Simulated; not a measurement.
# O6Ga2Ge2, r2SCAN: a self-consistent calculation at fixed positions

Program: an electronic-structure code (development build), plane waves with its own PAW datasets. The cell is a known structure type with other elements put in, then strained and with its atoms displaced. It was generated, and needn't be a real material.

## Input

Lengths are in Å, energies in eV and positions fractional. Keys for the starting density, mixing and convergence are left out.

```yaml
crystal:
  lattice:
    - [1.588015, 2.777009, 0.021318]
    - [-1.603499, 2.785949, 0.017895]
    - [0.01245, 0.082343, 11.492441]
  atoms:
    - { symbol: O, position: [0.298433, 0.36401, 0.08308] }
    - { symbol: O, position: [0.658857, 0.677215, 0.587084] }
    - { symbol: O, position: [0.345976, 0.324821, 0.411716] }
    - { symbol: O, position: [0.664434, 0.671871, 0.922244] }
    - { symbol: O, position: [0.978064, 0.056599, 0.259919] }
    - { symbol: O, position: [0.996018, 0.997936, 0.742035] }
    - { symbol: Ga, position: [0.298938, 0.356383, 0.25428] }
    - { symbol: Ga, position: [0.698569, 0.662975, 0.754977] }
    - { symbol: Ge, position: [0.007681, 0.031908, 0.999496] }
    - { symbol: Ge, position: [0.978535, 0.974342, 0.498842] }
kpoints:
  mp_grid: { grid: [6, 6, 2], shift: [0.5, 0.5, 0.0] }
magnetization:
  spin_polarized: false
scf:
  occupations: { method: cold, width: 0.2391 }
  lower_state_search: "off"
hamiltonian:
  pseudopotentials: { kind: paw }
  xc: r2scan
basis:
  ecutwfc: 500
```

## Result

- Free energy: -19595.7503 eV per cell, -1959.5750 eV per atom (its zero depends on the PAW datasets)
- Energy extrapolated to zero smearing: -19595.7427 eV per cell
- Valence electrons: 90
- k-points at the start of the run: 36
- Spin: not polarised

Electrons near each atom are the smooth valence density's integral over a sphere (radii in Å: O 0.95, Ga 1.40, Ge 1.40). The spheres may overlap, only waves up to 11 Å⁻¹ are summed, and the values aren't ionic charges.

| Atom | Electrons |
|---|---|
| O 1 | 5.78 |
| O 2 | 5.77 |
| O 3 | 5.83 |
| O 4 | 5.81 |
| O 5 | 5.92 |
| O 6 | 5.89 |
| Ga 7 | 13.73 |
| Ga 8 | 13.52 |
| Ge 9 | 13.32 |
| Ge 10 | 13.16 |

Long-wave Fourier components of the smooth valence density, as its integral over the cell times exp(-iG·r), in electrons:

| h k l | d, Å | Re | Im |
|---|---|---|---|
| 0 0 1 | 11.492 | -0.36 | -0.27 |
| 0 0 2 | 5.746 | 1.61 | 1.52 |
| 0 0 3 | 3.830 | 2.96 | -0.16 |
| 0 0 4 | 2.873 | 35.6 | -1.68 |
| 1 1 0 | 2.781 | 7.21 | 0.26 |
| 0 1 0 | 2.775 | 7.97 | -0.67 |
| 1 0 0 | 2.761 | 13.3 | 1.12 |
| 1 1 1 | 2.712 | 19.2 | -5.90 |
| 0 1 1 | 2.701 | -24.2 | -0.62 |
| 1 1 -1 | 2.694 | -20.5 | -4.57 |
| 0 1 -1 | 2.694 | 21.3 | -3.78 |
| 1 0 1 | 2.691 | -22.5 | -1.95 |
| 1 0 -1 | 2.680 | 23.6 | -1.06 |
| 1 1 2 | 2.518 | 14.3 | 0.31 |

This state isn't known to be the ground state.
